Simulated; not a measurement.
# Cd6Pr2As6, r2SCAN: a self-consistent calculation at fixed positions

Program: an electronic-structure code (development build), plane waves with its own PAW datasets. The cell is a known structure type with other elements put in, then strained and with its atoms displaced. It was generated, and needn't be a real material.

## Input

Lengths are in Å, energies in eV and positions fractional. Keys for the starting density, mixing and convergence are left out.

```yaml
crystal:
  lattice:
    - [4.462381, 0.020397, -0.035483]
    - [-2.213526, 3.8544, 0.00615]
    - [-0.173855, -0.065583, 21.406988]
  atoms:
    - { symbol: Cd, position: [0.295596, 0.609698, 0.126875] }
    - { symbol: Cd, position: [0.616455, 0.298227, 0.629109] }
    - { symbol: Cd, position: [0.35332, 0.664868, 0.368114] }
    - { symbol: Cd, position: [0.657317, 0.289445, 0.873293] }
    - { symbol: Pr, position: [0.977589, 0.986542, 0.998706] }
    - { symbol: Pr, position: [0.045949, 0.012602, 0.497532] }
    - { symbol: As, position: [0.348716, 0.714484, 0.567288] }
    - { symbol: As, position: [0.662469, 0.340742, 0.075724] }
    - { symbol: As, position: [0.339514, 0.732004, 0.92565] }
    - { symbol: As, position: [0.664994, 0.362946, 0.425937] }
    - { symbol: Cd, position: [0.29164, 0.645751, 0.747901] }
    - { symbol: Cd, position: [0.639033, 0.332065, 0.25197] }
    - { symbol: As, position: [0.352692, 0.685468, 0.250379] }
    - { symbol: As, position: [0.718547, 0.398854, 0.742832] }
kpoints:
  mp_grid: { grid: [5, 5, 1], shift: [0.5, 0.5, 0.5] }
magnetization:
  spin_polarized: false
scf:
  occupations: { method: fermi_dirac, width: 0.0556 }
  lower_state_search: standard
hamiltonian:
  pseudopotentials: { kind: paw }
  xc: r2scan
basis:
  ecutwfc: 500
```

## Result

- Free energy: -92698.0308 eV per cell, -6621.2879 eV per atom (its zero depends on the PAW datasets)
- Energy extrapolated to zero smearing: -92697.8678 eV per cell
- Valence electrons: 236
- k-points at the start of the run: 13
- Spin: not polarised

Electrons near each atom are the smooth valence density's integral over a sphere (radii in Å: Cd 1.40, Pr 1.40, As 1.40). The spheres may overlap, only waves up to 11 Å⁻¹ are summed, and the values aren't ionic charges.

| Atom | Electrons |
|---|---|
| Cd 1 | 18.69 |
| Cd 2 | 18.74 |
| Cd 3 | 18.71 |
| Cd 4 | 18.70 |
| Pr 5 | 10.39 |
| Pr 6 | 10.42 |
| As 7 | 14.18 |
| As 8 | 14.15 |
| As 9 | 14.23 |
| As 10 | 14.16 |
| Cd 11 | 18.90 |
| Cd 12 | 18.81 |
| As 13 | 14.32 |
| As 14 | 14.42 |

Long-wave Fourier components of the smooth valence density, as its integral over the cell times exp(-iG·r), in electrons:

| h k l | d, Å | Re | Im |
|---|---|---|---|
| 0 0 1 | 21.405 | -0.91 | -1.05 |
| 0 0 2 | 10.702 | -11.7 | -0.12 |
| 0 0 3 | 7.135 | 2.84 | 0.21 |
| 0 0 4 | 5.351 | -2.58 | 1.75 |
| 0 0 5 | 4.281 | -10.5 | 2.21 |
| 1 0 0 | 3.879 | -67.5 | -5.27 |
| 0 1 0 | 3.864 | -62.1 | 0.47 |
| 1 -1 0 | 3.849 | -65.2 | -6.36 |
| 1 0 -1 | 3.829 | 19.2 | -3.69 |
| 0 1 -1 | 3.807 | -11.1 | -8.07 |
| 1 0 1 | 3.806 | -6.67 | 8.36 |
| 0 1 1 | 3.799 | 12.2 | 4.55 |
| 1 -1 -1 | 3.796 | -21.0 | 13.4 |
| 1 -1 1 | 3.781 | 11.4 | -6.37 |

This state isn't known to be the ground state.
